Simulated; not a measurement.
# Cu4Sb4Te4, a composed functional: a self-consistent calculation at fixed positions

Program: an electronic-structure code (development build), plane waves with its own PAW datasets. The cell is a known structure type with other elements put in, then strained and with its atoms displaced. It was generated, and needn't be a real material.

## Input

Lengths are in Å, energies in eV and positions fractional. Keys for the starting density, mixing and convergence are left out.

```yaml
crystal:
  lattice:
    - [6.619702, -0.000614, 0.015856]
    - [-0.000614, 6.638778, -0.013044]
    - [0.015856, -0.013044, 6.676335]
  atoms:
    - { symbol: Cu, position: [0.989593, 0.980626, 0.003314] }
    - { symbol: Cu, position: [0.493471, 0.999261, 0.503028] }
    - { symbol: Cu, position: [0.479145, 0.490468, 0.994418] }
    - { symbol: Cu, position: [0.99533, 0.486919, 0.516709] }
    - { symbol: Sb, position: [0.618737, 0.631259, 0.638668] }
    - { symbol: Sb, position: [0.873002, 0.379398, 0.127427] }
    - { symbol: Sb, position: [0.123196, 0.870408, 0.361098] }
    - { symbol: Sb, position: [0.365208, 0.13448, 0.870954] }
    - { symbol: Te, position: [0.367976, 0.368987, 0.366717] }
    - { symbol: Te, position: [0.129095, 0.630085, 0.879319] }
    - { symbol: Te, position: [0.875366, 0.145753, 0.639736] }
    - { symbol: Te, position: [0.614468, 0.881293, 0.120403] }
kpoints:
  mp_grid: { grid: [3, 3, 3], shift: [0.0, 0.5, 0.5] }
magnetization:
  spin_polarized: false
scf:
  occupations: { method: fermi_dirac, width: 0.099 }
  lower_state_search: "off"
hamiltonian:
  pseudopotentials: { kind: paw }
  xc: { exchange: r2scan, correlation: pbesol }
basis:
  ecutwfc: 500
```

## Result

- Free energy: -80593.7276 eV per cell, -6716.1440 eV per atom (its zero depends on the PAW datasets)
- Energy extrapolated to zero smearing: -80593.6286 eV per cell
- Valence electrons: 200
- k-points at the start of the run: 14
- Spin: not polarised

Electrons near each atom are the smooth valence density's integral over a sphere (radii in Å: Cu 1.40, Sb 1.40, Te 1.40). The spheres may overlap, only waves up to 11 Å⁻¹ are summed, and the values aren't ionic charges.

| Atom | Electrons |
|---|---|
| Cu 1 | 18.50 |
| Cu 2 | 18.42 |
| Cu 3 | 18.54 |
| Cu 4 | 18.49 |
| Sb 5 | 12.93 |
| Sb 6 | 12.92 |
| Sb 7 | 12.92 |
| Sb 8 | 12.98 |
| Te 9 | 14.09 |
| Te 10 | 14.15 |
| Te 11 | 14.09 |
| Te 12 | 14.10 |

Long-wave Fourier components of the smooth valence density, as its integral over the cell times exp(-iG·r), in electrons:

| h k l | d, Å | Re | Im |
|---|---|---|---|
| 0 0 1 | 6.676 | 3.40 | 2.94 |
| 0 1 0 | 6.639 | -1.03 | -1.61 |
| 1 0 0 | 6.620 | -0.09 | -3.45 |
| 0 1 -1 | 4.717 | -0.66 | 7.90 |
| 1 0 1 | 4.712 | -1.58 | 0.55 |
| 0 1 1 | 4.698 | 1.57 | 2.13 |
| 1 0 -1 | 4.689 | 1.75 | -2.57 |
| 1 -1 0 | 4.688 | -1.76 | 2.54 |
| 1 1 0 | 4.687 | -1.06 | 3.72 |
| 1 -1 1 | 3.848 | 32.8 | -1.93 |
| 1 1 1 | 3.837 | 37.4 | 9.23 |
| 1 1 -1 | 3.835 | 32.4 | 8.91 |
| 1 -1 -1 | 3.825 | 37.4 | 1.17 |
| 0 0 2 | 3.338 | 54.7 | -3.23 |

This state isn't known to be the ground state.
